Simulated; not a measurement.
# Nb2S4Li2, r2SCAN: a self-consistent calculation at fixed positions

Program: an electronic-structure code (development build), plane waves with its own PAW datasets. The cell is a crystal's, with a point defect. It was generated, and needn't be a real material. It carries a charge of +2 e.

## Input

Lengths are in Å, energies in eV and positions fractional. Keys for the starting density, mixing and convergence are left out.

```yaml
crystal:
  lattice:
    - [1.693354, 2.919529, 0.014826]
    - [-1.684406, 2.914362, 0.016265]
    - [-0.005572, 0.069516, 13.219248]
  atoms:
    - { symbol: Nb, position: [0.323879, 0.328728, 0.146455] }
    - { symbol: S, position: [0.66637, 0.733904, 0.61669] }
    - { symbol: S, position: [0.312179, 0.382354, 0.374276] }
    - { symbol: S, position: [0.698493, 0.610815, 0.861469] }
    - { symbol: Li, position: [0.016798, 0.947703, 0.004096] }
    - { symbol: Li, position: [0.967814, 0.071127, 0.502684] }
    - { symbol: S, position: [0.982717, 0.030432, 0.254602] }
    - { symbol: Nb, position: [0.007554, 0.990509, 0.739489] }
kpoints:
  mp_grid: { grid: [6, 6, 2], shift: [0.0, 0.5, 0.5] }
magnetization:
  spin_polarized: false
scf:
  occupations: { method: fermi_dirac, width: 0.012 }
  lower_state_search: "off"
hamiltonian:
  pseudopotentials: { kind: paw }
  xc: r2scan
total_charge: 2
basis:
  ecutwfc: 500
```

## Result

- Free energy: -13184.2425 eV per cell, -1648.0303 eV per atom (its zero depends on the PAW datasets)
- Energy extrapolated to zero smearing: -13184.2414 eV per cell
- Valence electrons: 54
- k-points at the start of the run: 36
- Spin: not polarised

Electrons near each atom are the smooth valence density's integral over a sphere (radii in Å: Nb 1.40, S 1.32, Li 1.40). The spheres may overlap, only waves up to 11 Å⁻¹ are summed, and the values aren't ionic charges.

| Atom | Electrons |
|---|---|
| Nb 1 | 11.17 |
| S 2 | 5.39 |
| S 3 | 5.04 |
| S 4 | 5.33 |
| Li 5 | 2.70 |
| Li 6 | 2.80 |
| S 7 | 5.46 |
| Nb 8 | 11.13 |

Long-wave Fourier components of the smooth valence density, as the integral over the cell of the density times exp(-iG·r), in electrons:

| h k l | d, Å | Re | Im |
|---|---|---|---|
| 0 0 1 | 13.219 | 1.94 | 0.94 |
| 0 0 2 | 6.609 | -14.1 | -7.09 |
| 0 0 3 | 4.406 | -4.85 | -5.97 |
| 0 0 4 | 3.305 | -1.53 | 3.55 |
| 1 0 0 | 2.927 | 6.69 | -3.17 |
| 0 1 0 | 2.919 | 5.29 | -3.35 |
| 1 1 0 | 2.917 | 5.00 | 3.42 |
| 1 0 1 | 2.861 | -9.63 | 3.00 |
| 1 0 -1 | 2.855 | 7.46 | -7.90 |
| 1 1 1 | 2.855 | 6.80 | 7.39 |
| 0 1 1 | 2.854 | -11.0 | 4.37 |
| 0 1 -1 | 2.847 | 7.07 | -7.61 |
| 1 1 -1 | 2.842 | -9.03 | -3.45 |
| 1 0 2 | 2.681 | -6.91 | 2.80 |

This state isn't known to be the ground state.
